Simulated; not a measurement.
# K4Ge2As4, a composed functional: a self-consistent calculation at fixed positions

Program: an electronic-structure code (development build), plane waves with its own PAW datasets. The cell is strained, with displaced atoms. It was generated, and needn't be a real material.

## Input

Lengths are in Å, energies in eV and positions fractional. Keys for the starting density, mixing and convergence are left out.

```yaml
crystal:
  lattice:
    - [0.167608, 0.141336, 6.368036]
    - [6.86642, -3.400644, 3.278286]
    - [6.698065, 3.399231, -2.938053]
  atoms:
    - { symbol: K, position: [0.318829, 0.065649, 0.676333] }
    - { symbol: K, position: [0.640684, 0.989787, 0.327916] }
    - { symbol: K, position: [0.15398, 0.707224, 0.989688] }
    - { symbol: K, position: [0.827815, 0.316774, 0.956056] }
    - { symbol: Ge, position: [0.197218, 0.507851, 0.485174] }
    - { symbol: Ge, position: [0.709617, 0.516659, 0.500405] }
    - { symbol: As, position: [0.335934, 0.784559, 0.439064] }
    - { symbol: As, position: [0.645394, 0.235742, 0.539901] }
    - { symbol: As, position: [0.151679, 0.475964, 0.709902] }
    - { symbol: As, position: [0.784761, 0.590428, 0.195963] }
kpoints:
  mp_grid: { grid: [2, 2, 2], shift: [0, 0, 0] }
magnetization:
  spin_polarized: false
scf:
  occupations: { method: cold, width: 0.0117 }
hamiltonian:
  pseudopotentials: { kind: paw }
  xc:
    exchange: hjs_pbesol
    correlation: pbesol
    exx: { coeff: 0.156, omega: 0.29 }
basis:
  ecutwfc: 420
```

## Result

The hybrid ran on the mesh above. Its free energy and density were then corrected to a 4×3×3 mesh, by adding the change that a PBEsol run showed between the two meshes.

- Free energy: -33890.6089 eV per cell, -3389.0609 eV per atom (its zero depends on the PAW datasets)
- Valence electrons: 124
- k-points at the start of the run: 8
- Spin: not polarised

Electrons near each atom are the smooth valence density's integral over a sphere (radii in Å: K 1.40, Ge 1.40, As 1.40). The spheres may overlap, only waves up to 11 Å⁻¹ are summed, and the values aren't ionic charges.

| Atom | Electrons |
|---|---|
| K 1 | 7.86 |
| K 2 | 7.85 |
| K 3 | 7.82 |
| K 4 | 7.85 |
| Ge 5 | 13.81 |
| Ge 6 | 13.17 |
| As 7 | 14.16 |
| As 8 | 14.09 |
| As 9 | 14.80 |
| As 10 | 14.06 |

Long-wave Fourier components of the smooth valence density, as its integral over the cell times exp(-iG·r), in electrons:

| h k l | d, Å | Re | Im |
|---|---|---|---|
| 0 1 1 | 6.775 | 31.3 | 0.35 |
| 0 1 0 | 6.179 | -36.4 | 4.80 |
| 0 0 1 | 6.170 | -41.8 | 0.11 |
| 1 1 0 | 5.873 | -2.11 | 0.00 |
| 1 0 -1 | 5.645 | -0.98 | 0.20 |
| 1 0 0 | 4.793 | -3.46 | 0.99 |
| 1 1 -1 | 4.587 | 7.95 | -5.42 |
| 1 1 1 | 3.984 | -15.5 | -5.00 |
| 1 2 0 | 3.868 | 19.5 | -2.23 |
| 1 -1 -1 | 3.846 | 19.6 | 1.09 |
| 0 2 1 | 3.788 | -22.4 | 2.53 |
| 0 1 2 | 3.782 | -21.6 | 8.75 |
| 1 2 1 | 3.775 | -6.28 | -2.82 |
| 1 0 -2 | 3.732 | -13.4 | 5.18 |

This state isn't known to be the ground state.
